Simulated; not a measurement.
# La2Si6Re2, a composed functional: a self-consistent calculation at fixed positions

Program: an electronic-structure code (development build), plane waves with its own PAW datasets. The cell is a known structure type with other elements put in, at an estimated volume. It was generated, and needn't be a real material.

## Input

Lengths are in Å, energies in eV and positions fractional. Keys for the starting density, mixing and convergence are left out.

```yaml
crystal:
  lattice:
    - [6.001637, 0.0, 0.0]
    - [-3.000818, 5.197573, 0.0]
    - [0.0, 0.0, 6.015806]
  atoms:
    - { symbol: La, position: [0.3333, 0.6667, 0.25] }
    - { symbol: La, position: [0.6666, 0.3333, 0.75] }
    - { symbol: Si, position: [0.774, 0.548, 0.25] }
    - { symbol: Si, position: [0.226, 0.774, 0.75] }
    - { symbol: Si, position: [0.452, 0.226, 0.25] }
    - { symbol: Si, position: [0.226, 0.452, 0.75] }
    - { symbol: Si, position: [0.774, 0.226, 0.25] }
    - { symbol: Si, position: [0.548, 0.774, 0.75] }
    - { symbol: Re, position: [0.0, 0.0, 0.0] }
    - { symbol: Re, position: [0.0, 0.0, 0.5] }
kpoints:
  mp_grid: { grid: [4, 4, 3], shift: [0.0, 0.0, 0.0] }
magnetization:
  spin_polarized: false
scf:
  occupations: { method: fermi_dirac }
  lower_state_search: "off"
hamiltonian:
  pseudopotentials: { kind: paw }
  xc: { exchange: rpw86, correlation: vwn5 }
basis:
  ecutwfc: 420
```

## Result

- Free energy: -38772.3847 eV per cell, -3877.2385 eV per atom (its zero depends on the PAW datasets)
- Energy extrapolated to zero smearing: -38772.3001 eV per cell
- Valence electrons: 76
- k-points at the start of the run: 14
- Spin: not polarised

Electrons near each atom are the smooth valence density's integral over a sphere (radii in Å: La 1.40, Si 1.40, Re 1.40). The spheres may overlap, only waves up to 11 Å⁻¹ are summed, and the values aren't ionic charges.

| Atom | Electrons |
|---|---|
| La 1 | 8.30 |
| La 2 | 8.30 |
| Si 3 | 4.35 |
| Si 4 | 4.35 |
| Si 5 | 4.35 |
| Si 6 | 4.35 |
| Si 7 | 4.35 |
| Si 8 | 4.35 |
| Re 9 | 13.36 |
| Re 10 | 13.36 |

Long-wave Fourier components of the smooth valence density, as its integral over the cell times exp(-iG·r), in electrons:

| h k l | d, Å | Re | Im |
|---|---|---|---|
| 0 1 0 | 5.198 | 13.2 | 0.00 |
| 1 0 0 | 5.198 | 13.2 | 0.00 |
| 1 -1 0 | 5.198 | 13.2 | 0.00 |
| 0 1 1 | 3.933 | 3.31 | 0.00 |
| 0 1 -1 | 3.933 | -3.31 | 0.00 |
| 1 0 1 | 3.933 | -3.30 | 0.00 |
| 1 0 -1 | 3.933 | 3.30 | 0.00 |
| 1 -1 1 | 3.933 | 3.30 | 0.00 |
| 1 -1 -1 | 3.933 | -3.30 | 0.00 |
| 0 0 2 | 3.008 | 1.32 | 0.00 |
| 1 1 0 | 3.001 | 24.9 | 0.00 |
| 1 -2 0 | 3.001 | 24.9 | 0.00 |
| 2 -1 0 | 3.001 | 24.9 | 0.01 |
| 0 1 2 | 2.603 | 18.1 | 0.00 |

This state isn't known to be the ground state.
